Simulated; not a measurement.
# K2O2Se2, a composed functional: a self-consistent calculation at fixed positions

Program: an electronic-structure code (development build), plane waves with its own PAW datasets. The cell is a known structure type with other elements put in, at an estimated volume. It was generated, and needn't be a real material.

## Input

Lengths are in Å, energies in eV and positions fractional. Keys for the starting density, mixing and convergence are left out.

```yaml
crystal:
  lattice:
    - [4.271461, 0.0, 0.0]
    - [0.0, 4.271461, 0.0]
    - [0.0, 0.0, 7.271076]
  atoms:
    - { symbol: K, position: [0.0, 0.5, 0.2] }
    - { symbol: K, position: [0.5, 0.0, 0.8] }
    - { symbol: O, position: [0.0, 0.0, 0.0] }
    - { symbol: O, position: [0.5, 0.5, 0.0] }
    - { symbol: Se, position: [0.0, 0.5, 0.647] }
    - { symbol: Se, position: [0.5, 0.0, 0.353] }
kpoints:
  mp_grid: { grid: [4, 4, 3], shift: [0.0, 0.0, 0.5] }
magnetization:
  spin_polarized: false
scf:
  occupations: { method: fermi_dirac, width: 0.022 }
  lower_state_search: "off"
hamiltonian:
  pseudopotentials: { kind: paw }
  xc:
    exchange: { pbe: { weight: 1.0, kappa: 0.565, mu: 0.1093 } }
    correlation: { pbe: { weight: 1.0, beta: 0.0508 } }
basis:
  ecutwfc: 420
```

## Result

- Free energy: -14957.3121 eV per cell, -2492.8854 eV per atom (its zero depends on the PAW datasets)
- Energy extrapolated to zero smearing: -14957.3032 eV per cell
- Valence electrons: 62
- k-points at the start of the run: 12
- Spin: not polarised

Electrons near each atom are the smooth valence density's integral over a sphere (radii in Å: K 1.40, O 0.95, Se 1.40). The spheres may overlap, only waves up to 11 Å⁻¹ are summed, and the values aren't ionic charges.

| Atom | Electrons |
|---|---|
| K 1 | 7.94 |
| K 2 | 7.94 |
| O 3 | 5.25 |
| O 4 | 5.25 |
| Se 5 | 14.53 |
| Se 6 | 14.53 |

Long-wave Fourier components of the smooth valence density, as its integral over the cell times exp(-iG·r), in electrons:

| h k l | d, Å | Re | Im |
|---|---|---|---|
| 0 0 1 | 7.271 | -1.34 | 0.00 |
| 0 1 1 | 3.683 | 0.00 | -7.93 |
| 0 1 -1 | 3.683 | 0.00 | 7.93 |
| 1 0 1 | 3.683 | 0.00 | 7.93 |
| 1 0 -1 | 3.683 | 0.00 | -7.93 |
| 0 0 2 | 3.635 | -6.23 | 0.00 |
| 1 1 0 | 3.020 | -23.0 | 0.00 |
| 1 -1 0 | 3.020 | -23.0 | 0.00 |
| 1 1 1 | 2.789 | 17.7 | 0.00 |
| 1 1 -1 | 2.789 | 17.7 | 0.00 |
| 1 -1 1 | 2.789 | 17.7 | 0.00 |
| 1 -1 -1 | 2.789 | 17.7 | 0.00 |
| 0 1 2 | 2.768 | 0.00 | 25.1 |
| 0 1 -2 | 2.768 | 0.00 | -25.1 |

This state isn't known to be the ground state.
